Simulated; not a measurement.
# Fe8Cl8O8, r2SCAN: a self-consistent calculation at fixed positions

Program: an electronic-structure code (development build), plane waves with its own PAW datasets. The cell is a crystal's, with a point defect. It was generated, and needn't be a real material.

## Input

Lengths are in Å, energies in eV and positions fractional. Keys for the starting density, mixing and convergence are left out.

```yaml
crystal:
  lattice:
    - [7.545717, 0.020708, 0.09085]
    - [0.021685, 7.770747, -0.00982]
    - [0.079362, -0.008191, 6.55235]
  atoms:
    - { symbol: Fe, position: [0.121423, 0.1193, 0.380396] }
    - { symbol: Fe, position: [0.12635, 0.113531, 0.873302] }
    - { symbol: Cl, position: [0.623684, 0.121287, 0.374843] }
    - { symbol: Fe, position: [0.625409, 0.118104, 0.87295] }
    - { symbol: Fe, position: [0.376876, 0.881258, 0.12395] }
    - { symbol: Fe, position: [0.37281, 0.88234, 0.623217] }
    - { symbol: Fe, position: [0.877104, 0.888031, 0.12821] }
    - { symbol: Fe, position: [0.871768, 0.885115, 0.62366] }
    - { symbol: Cl, position: [0.127042, 0.3299, 0.123043] }
    - { symbol: Cl, position: [0.128724, 0.333156, 0.623164] }
    - { symbol: Fe, position: [0.625488, 0.332897, 0.12897] }
    - { symbol: Cl, position: [0.627066, 0.327603, 0.623593] }
    - { symbol: Cl, position: [0.378601, 0.673647, 0.375666] }
    - { symbol: Cl, position: [0.371387, 0.667178, 0.876946] }
    - { symbol: Cl, position: [0.878233, 0.667359, 0.370623] }
    - { symbol: Cl, position: [0.878675, 0.670601, 0.879012] }
    - { symbol: O, position: [0.123242, 0.952097, 0.127263] }
    - { symbol: O, position: [0.125742, 0.954352, 0.623262] }
    - { symbol: O, position: [0.630013, 0.952437, 0.130764] }
    - { symbol: O, position: [0.624503, 0.952161, 0.628032] }
    - { symbol: O, position: [0.373266, 0.047719, 0.373536] }
    - { symbol: O, position: [0.375829, 0.045579, 0.87777] }
    - { symbol: O, position: [0.872673, 0.047772, 0.378154] }
    - { symbol: O, position: [0.876573, 0.049657, 0.876468] }
kpoints:
  mp_grid: { grid: [3, 3, 3], shift: [0.0, 0.0, 0.5] }
magnetization:
  spin_polarized: false
scf:
  occupations: { method: gaussian, width: 0.0414 }
  lower_state_search: "off"
hamiltonian:
  pseudopotentials: { kind: paw }
  xc: r2scan
basis:
  ecutwfc: 500
```

## Result

- Free energy: -49092.5565 eV per cell, -2045.5232 eV per atom (its zero depends on the PAW datasets)
- Energy extrapolated to zero smearing: -49092.5454 eV per cell
- Valence electrons: 232
- k-points at the start of the run: 14
- Spin: not polarised

Electrons near each atom are the smooth valence density's integral over a sphere (radii in Å: Fe 1.40, Cl 1.28, O 0.95). The spheres may overlap, only waves up to 11 Å⁻¹ are summed, and the values aren't ionic charges.

| Atom | Electrons |
|---|---|
| Fe 1 | 15.95 |
| Fe 2 | 15.95 |
| Cl 3 | 6.37 |
| Fe 4 | 15.96 |
| Fe 5 | 15.91 |
| Fe 6 | 15.93 |
| Fe 7 | 16.06 |
| Fe 8 | 15.90 |
| Cl 9 | 6.21 |
| Cl 10 | 6.22 |
| Fe 11 | 15.06 |
| Cl 12 | 6.19 |
| Cl 13 | 6.24 |
| Cl 14 | 6.22 |
| Cl 15 | 6.21 |
| Cl 16 | 6.21 |
| O 17 | 5.67 |
| O 18 | 5.68 |
| O 19 | 5.61 |
| O 20 | 5.64 |
| O 21 | 5.62 |
| O 22 | 5.67 |
| O 23 | 5.64 |
| O 24 | 5.67 |

Long-wave Fourier components of the smooth valence density, as the integral over the cell of the density times exp(-iG·r), in electrons:

| h k l | d, Å | Re | Im |
|---|---|---|---|
| 0 1 0 | 7.771 | 97.8 | -2.01 |
| 1 0 0 | 7.544 | 0.59 | -0.17 |
| 0 0 1 | 6.551 | 11.2 | -0.28 |
| 1 1 0 | 5.428 | 9.86 | -6.11 |
| 1 -1 0 | 5.398 | 6.06 | -7.64 |
| 0 1 -1 | 5.015 | 1.91 | -16.3 |
| 1 0 1 | 5.006 | -7.67 | 7.98 |
| 0 1 1 | 5.002 | 0.52 | -0.72 |
| 1 0 -1 | 4.888 | -9.32 | 8.31 |
| 1 1 1 | 4.212 | 1.37 | 1.73 |
| 1 -1 1 | 4.205 | -13.7 | -10.2 |
| 1 1 -1 | 4.148 | 9.54 | 14.0 |
| 1 -1 -1 | 4.127 | -2.13 | -1.15 |
| 0 2 0 | 3.885 | 18.9 | 15.0 |

This state isn't known to be the ground state. Spin polarisation was switched off, and a magnetic state may lie much lower.
